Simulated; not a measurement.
# Lu2Sr2Cu2S6, a composed functional: a self-consistent calculation at fixed positions

Program: an electronic-structure code (development build), plane waves with its own PAW datasets. The cell is disordered. It was generated, and needn't be a real material.

## Input

Lengths are in Å, energies in eV and positions fractional. Keys for the starting density, mixing and convergence are left out.

```yaml
crystal:
  lattice:
    - [7.150045, 0.318951, 0.6483]
    - [1.983093, 5.468912, -0.977202]
    - [0.160237, -0.514284, 7.050184]
  atoms:
    - { symbol: Lu, position: [0.909102, 0.01524, 0.497334] }
    - { symbol: Lu, position: [0.539492, 0.03603, 0.841656] }
    - { symbol: Sr, position: [0.626079, 0.563726, 0.065151] }
    - { symbol: Sr, position: [0.035012, 0.412908, 0.301715] }
    - { symbol: Cu, position: [0.111096, 0.302003, 0.750817] }
    - { symbol: Cu, position: [0.526015, 0.307848, 0.37186] }
    - { symbol: S, position: [0.354205, 0.00991, 0.38359] }
    - { symbol: S, position: [0.957723, 0.057974, 0.007105] }
    - { symbol: S, position: [0.187929, 0.702738, 0.101688] }
    - { symbol: S, position: [0.298208, 0.755152, 0.565984] }
    - { symbol: S, position: [0.665932, 0.525192, 0.640529] }
    - { symbol: S, position: [0.362058, 0.508077, 0.775261] }
kpoints:
  mp_grid: { grid: [3, 4, 3], shift: [0.5, 0.0, 0.5] }
magnetization:
  spin_polarized: false
scf:
  occupations: { method: fermi_dirac }
  lower_state_search: "off"
hamiltonian:
  pseudopotentials: { kind: paw }
  xc: { exchange: slater, correlation: none }
basis:
  ecutwfc: 420
```

## Result

- Free energy: -53276.4704 eV per cell, -4439.7059 eV per atom (its zero depends on the PAW datasets)
- Energy extrapolated to zero smearing: -53276.3449 eV per cell
- Valence electrons: 144
- k-points at the start of the run: 19
- Spin: not polarised

Electrons near each atom are the smooth valence density's integral over a sphere (radii in Å: Lu 1.40, Sr 1.40, Cu 1.40, S 1.32). The spheres may overlap, only waves up to 11 Å⁻¹ are summed, and the values aren't ionic charges.

| Atom | Electrons |
|---|---|
| Lu 1 | 22.82 |
| Lu 2 | 22.76 |
| Sr 3 | 8.13 |
| Sr 4 | 8.13 |
| Cu 5 | 18.22 |
| Cu 6 | 18.36 |
| S 7 | 5.28 |
| S 8 | 5.12 |
| S 9 | 5.27 |
| S 10 | 5.36 |
| S 11 | 5.36 |
| S 12 | 5.46 |

Long-wave Fourier components of the smooth valence density, as its integral over the cell times exp(-iG·r), in electrons:

| h k l | d, Å | Re | Im |
|---|---|---|---|
| 0 0 1 | 6.737 | -19.4 | 16.9 |
| 1 0 0 | 6.554 | -8.10 | 1.59 |
| 1 0 1 | 5.283 | -7.96 | -5.62 |
| 0 1 0 | 5.273 | 16.3 | -32.4 |
| 1 1 0 | 5.254 | 3.93 | 13.0 |
| 0 1 -1 | 4.883 | -13.9 | -2.50 |
| 1 1 -1 | 4.398 | -31.8 | 14.6 |
| 1 0 -1 | 4.271 | -20.0 | -3.97 |
| 1 1 1 | 3.928 | -17.2 | -36.3 |
| 0 1 1 | 3.675 | -1.27 | 23.7 |
| 1 -1 1 | 3.563 | -43.3 | -4.08 |
| 1 -1 0 | 3.487 | 4.27 | 12.7 |
| 2 1 0 | 3.470 | 0.64 | -2.39 |
| 0 0 2 | 3.368 | -2.96 | 27.3 |

This state isn't known to be the ground state.
